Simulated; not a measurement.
# Ge3Zn3Li3, r2SCAN with spin-orbit coupling: a self-consistent calculation at fixed positions

Program: an electronic-structure code (development build), plane waves with its own PAW datasets. The cell matches entry 1528670 of the Crystallography Open Database, at 1.000 times its volume per atom.

## Input

Lengths are in Å, energies in eV and positions fractional. Keys for the starting density, mixing and convergence are left out.

```yaml
crystal:
  lattice:
    - [2.138865, 3.704619, 0.0]
    - [-2.138865, 3.704619, 0.0]
    - [0.0, 0.0, 9.365802]
  atoms:
    - { symbol: Ge, position: [0.0, 0.0, 0.0] }
    - { symbol: Zn, position: [0.0, 0.0, 0.29483] }
    - { symbol: Zn, position: [0.0, 0.0, 0.70517] }
    - { symbol: Li, position: [0.3333, 0.3334, 0.5] }
    - { symbol: Zn, position: [0.6667, 0.6666, 0.0] }
    - { symbol: Li, position: [0.3333, 0.3334, 0.16] }
    - { symbol: Li, position: [0.3334, 0.3333, 0.84] }
    - { symbol: Ge, position: [0.6667, 0.6666, 0.36328] }
    - { symbol: Ge, position: [0.6666, 0.6667, 0.63672] }
kpoints:
  mp_grid: { grid: [5, 5, 2], shift: [0.0, 0.0, 0.0] }
magnetization:
  noncollinear: true
  spin_orbit: true
scf:
  occupations: { method: fermi_dirac }
hamiltonian:
  pseudopotentials: { kind: paw_fr }
  xc: r2scan
basis:
  ecutwfc: 500
```

## Result

- Free energy: -23488.6998 eV per cell, -2609.8555 eV per atom (its zero depends on the PAW datasets)
- Energy extrapolated to zero smearing: -23488.6826 eV per cell
- Valence electrons: 87
- k-points at the start of the run: 26
- Spin: spinor wavefunctions, with every site's spin moment under 0.01 μB

Electrons near each atom are the smooth valence density's integral over a sphere (radii in Å: Ge 1.40, Zn 1.40, Li 1.40). The spheres may overlap, only waves up to 11 Å⁻¹ are summed, and the values aren't ionic charges.

| Atom | Electrons |
|---|---|
| Ge 1 | 13.11 |
| Zn 2 | 11.33 |
| Zn 3 | 11.33 |
| Li 4 | 2.66 |
| Zn 5 | 11.39 |
| Li 6 | 2.64 |
| Li 7 | 2.64 |
| Ge 8 | 13.06 |
| Ge 9 | 13.06 |

Long-wave Fourier components of the smooth valence density, as the integral over the cell of the density times exp(-iG·r), in electrons:

| h k l | d, Å | Re | Im |
|---|---|---|---|
| 0 0 1 | 9.366 | 1.19 | 0.00 |
| 0 0 2 | 4.683 | 1.65 | 0.00 |
| 0 1 0 | 3.705 | 11.0 | 21.5 |
| 1 0 0 | 3.705 | 11.0 | 21.5 |
| 1 1 0 | 3.705 | 11.0 | -21.5 |
| 0 1 1 | 3.445 | 7.68 | -4.10 |
| 0 1 -1 | 3.445 | 7.69 | -4.12 |
| 1 0 1 | 3.445 | 7.69 | -4.11 |
| 1 0 -1 | 3.445 | 7.69 | -4.10 |
| 1 1 1 | 3.445 | 7.69 | 4.11 |
| 1 1 -1 | 3.445 | 7.69 | 4.11 |
| 0 0 3 | 3.122 | 42.8 | 0.00 |
| 0 1 2 | 2.905 | -7.36 | 4.53 |
| 0 1 -2 | 2.905 | -7.37 | 4.53 |

This state isn't known to be the ground state.
